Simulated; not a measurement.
# Pa, r2SCAN: a self-consistent calculation at fixed positions

Program: an electronic-structure code (development build), plane waves with its own PAW datasets. The cell is a known structure type with other elements put in, at an estimated volume. It was generated, and needn't be a real material.

## Input

Lengths are in Å, energies in eV and positions fractional. Keys for the starting density, mixing and convergence are left out.

```yaml
crystal:
  lattice:
    - [-1.890718, 1.890718, 1.890718]
    - [1.890718, -1.890718, 1.890718]
    - [1.890718, 1.890718, -1.890718]
  atoms:
    - { symbol: Pa, position: [0.0, 0.0, 0.0] }
kpoints:
  mp_grid: { grid: [7, 7, 7], shift: [0.0, 0.0, 0.0] }
magnetization:
  spin_polarized: false
scf:
  occupations: { method: gaussian, width: 0.057 }
  lower_state_search: "off"
hamiltonian:
  pseudopotentials: { kind: paw }
  xc: r2scan
basis:
  ecutwfc: 500
```

## Result

- Free energy: -13657.3639 eV per cell, -13657.3639 eV per atom (its zero depends on the PAW datasets)
- Energy extrapolated to zero smearing: -13657.3604 eV per cell
- Valence electrons: 13
- k-points at the start of the run: 20
- Spin: not polarised

Electrons near each atom are the smooth valence density's integral over a sphere (radii in Å: Pa 1.40). The spheres may overlap, only waves up to 11 Å⁻¹ are summed, and the values aren't ionic charges.

| Atom | Electrons |
|---|---|
| Pa 1 | 9.85 |

Long-wave Fourier components of the smooth valence density, as its integral over the cell times exp(-iG·r), in electrons:

| h k l | d, Å | Re | Im |
|---|---|---|---|
| 0 0 1 | 2.674 | 3.61 | 0.00 |
| 0 1 0 | 2.674 | 3.61 | 0.00 |
| 0 1 -1 | 2.674 | 3.61 | 0.00 |
| 1 0 0 | 2.674 | 3.61 | 0.00 |
| 1 0 -1 | 2.674 | 3.61 | 0.00 |
| 1 -1 0 | 2.674 | 3.61 | 0.00 |
| 1 1 -1 | 1.891 | 1.25 | 0.00 |
| 1 -1 1 | 1.891 | 1.25 | 0.00 |
| 1 -1 -1 | 1.891 | 1.25 | 0.00 |
| 0 1 1 | 1.544 | 0.31 | 0.00 |
| 0 1 -2 | 1.544 | 0.31 | 0.00 |
| 0 2 -1 | 1.544 | 0.31 | 0.00 |
| 1 0 1 | 1.544 | 0.31 | 0.00 |
| 1 0 -2 | 1.544 | 0.31 | 0.00 |

This state isn't known to be the ground state.
